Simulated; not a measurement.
# CuO5, PBE: a self-consistent calculation at fixed positions

Program: an electronic-structure code (development build), plane waves with its own PAW datasets. The system is an isolated atom, molecule or cluster in a periodic box.

## Input

Lengths are in Å, energies in eV and positions fractional. Keys for the starting density, mixing and convergence are left out.

```yaml
crystal:
  lattice:
    - [13.572767, 0.0, 0.0]
    - [0.0, 13.572767, 0.0]
    - [0.0, 0.0, 13.572767]
  atoms:
    - { symbol: Cu, position: [0.5, 0.5, 0.5] }
    - { symbol: O, position: [0.635361518, 0.5, 0.5] }
    - { symbol: O, position: [0.432319241, 0.617226513, 0.5] }
    - { symbol: O, position: [0.432319241, 0.382773487, 0.5] }
    - { symbol: O, position: [0.5, 0.5, 0.635361518] }
    - { symbol: O, position: [0.5, 0.5, 0.364638482] }
kpoints:
  mp_grid: { grid: [1, 1, 1], shift: [0.0, 0.0, 0.0] }
magnetization:
  spin_polarized: false
scf:
  occupations: { method: fermi_dirac }
  lower_state_search: "off"
hamiltonian:
  pseudopotentials: { kind: paw }
  xc: pbe
total_charge: 1
basis:
  ecutwfc: 420
```

## Result

- Free energy: -9429.1505 eV per cell, -1571.5251 eV per atom (its zero depends on the PAW datasets)
- Energy extrapolated to zero smearing: -9428.9198 eV per cell
- Valence electrons: 48
- k-points at the start of the run: 1
- Spin: not polarised

Electrons near each atom are the smooth valence density's integral over a sphere (radii in Å: Cu 1.40, O 0.95). The spheres may overlap, only waves up to 11 Å⁻¹ are summed, and the values aren't ionic charges.

| Atom | Electrons |
|---|---|
| Cu 1 | 19.93 |
| O 2 | 5.13 |
| O 3 | 5.13 |
| O 4 | 5.13 |
| O 5 | 5.13 |
| O 6 | 5.13 |

Long-wave Fourier components of the smooth valence density, as its integral over the cell times exp(-iG·r), in electrons:

| h k l | d, Å | Re | Im |
|---|---|---|---|
| 0 0 1 | 13.573 | -43.3 | 0.00 |
| 0 1 0 | 13.573 | -44.2 | 0.00 |
| 1 0 0 | 13.573 | -44.2 | -0.42 |
| 0 1 1 | 9.597 | 39.6 | 0.00 |
| 0 1 -1 | 9.597 | 39.6 | 0.00 |
| 1 0 1 | 9.597 | 39.6 | 0.41 |
| 1 0 -1 | 9.597 | 39.6 | 0.41 |
| 1 1 0 | 9.597 | 40.8 | -0.79 |
| 1 -1 0 | 9.597 | 40.8 | -0.79 |
| 1 1 1 | 7.836 | -36.4 | 0.77 |
| 1 1 -1 | 7.836 | -36.4 | 0.77 |
| 1 -1 1 | 7.836 | -36.4 | 0.77 |
| 1 -1 -1 | 7.836 | -36.4 | 0.77 |
| 0 0 2 | 6.786 | 32.5 | 0.00 |

This state isn't known to be the ground state.
